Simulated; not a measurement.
# Cr2Se2, PBE +U: a self-consistent calculation at fixed positions

Program: an electronic-structure code (development build), plane waves with its own PAW datasets. The cell is a known structure type with other elements put in, at an estimated volume. It was generated, and needn't be a real material.

## Input

Lengths are in Å, energies in eV and positions fractional. Keys for the starting density, mixing and convergence are left out.

```yaml
crystal:
  lattice:
    - [5.42256584, 2.71128292, 2.71128292]
    - [2.71128292, 5.42256584, 2.71128292]
    - [2.71128292, 2.71128292, 5.42256584]
  atoms:
    - { symbol: Cr, position: [0.0, 0.0, 0.0], spin: 4.0 }
    - { symbol: Cr, position: [0.5, 0.5, 0.5], spin: 4.0 }
    - { symbol: Se, position: [0.25, 0.25, 0.25] }
    - { symbol: Se, position: [0.75, 0.75, 0.75] }
kpoints:
  mp_grid: { grid: [6, 6, 6], shift: [0.5, 0.5, 0.5] }
magnetization:
  spin_polarized: true
scf:
  occupations: { method: fermi_dirac }
hamiltonian:
  pseudopotentials: { kind: paw }
  xc: pbe
  hubbard:
    projectors: all-electron-ortho-atomic
    sites: [{ species: Cr, l: d, u_eff: 5.11 }]
basis:
  ecutwfc: 420
```

## Result

- Free energy: -17691.1488 eV per cell, -4422.7872 eV per atom (its zero depends on the PAW datasets)
- Energy extrapolated to zero smearing: -17691.1311 eV per cell
- Valence electrons: 60
- k-points at the start of the run: 28
- Spin: collinear
- Total spin moment of the cell: about 8.0 μB

Electrons near each atom are the smooth valence density's integral over a sphere (radii in Å: Cr 1.40, Se 1.40). The spheres may overlap, only waves up to 11 Å⁻¹ are summed, and the values aren't ionic charges. The spin moments are the program's own, from other spheres that don't overlap.

| Atom | Electrons | Spin moment, μB |
|---|---|---|
| Cr 1 | 13.02 | 3.93 |
| Cr 2 | 13.02 | 3.93 |
| Se 3 | 15.12 | -0.32 |
| Se 4 | 15.12 | -0.32 |

Long-wave Fourier components of the smooth valence density, as the integral over the cell of the density times exp(-iG·r), in electrons:

| h k l | d, Å | Re | Im |
|---|---|---|---|
| 0 1 1 | 3.131 | -3.09 | 0.00 |
| 1 0 1 | 3.131 | -3.09 | 0.00 |
| 1 1 0 | 3.131 | -3.09 | 0.00 |
| 2 2 2 | 3.131 | -3.09 | 0.00 |
| 1 2 1 | 2.711 | 37.9 | 0.00 |
| 2 1 1 | 2.711 | 37.9 | 0.00 |
| 1 1 2 | 2.711 | 37.9 | 0.00 |
| 0 1 -1 | 1.917 | 27.7 | 0.00 |
| 1 0 -1 | 1.917 | 27.7 | 0.00 |
| 2 3 3 | 1.917 | 27.7 | 0.00 |
| 3 2 3 | 1.917 | 27.7 | 0.00 |
| 1 -1 0 | 1.917 | 27.7 | 0.00 |
| 3 3 2 | 1.917 | 27.7 | 0.00 |
| 0 0 2 | 1.635 | -1.94 | 0.00 |

This state isn't known to be the ground state.
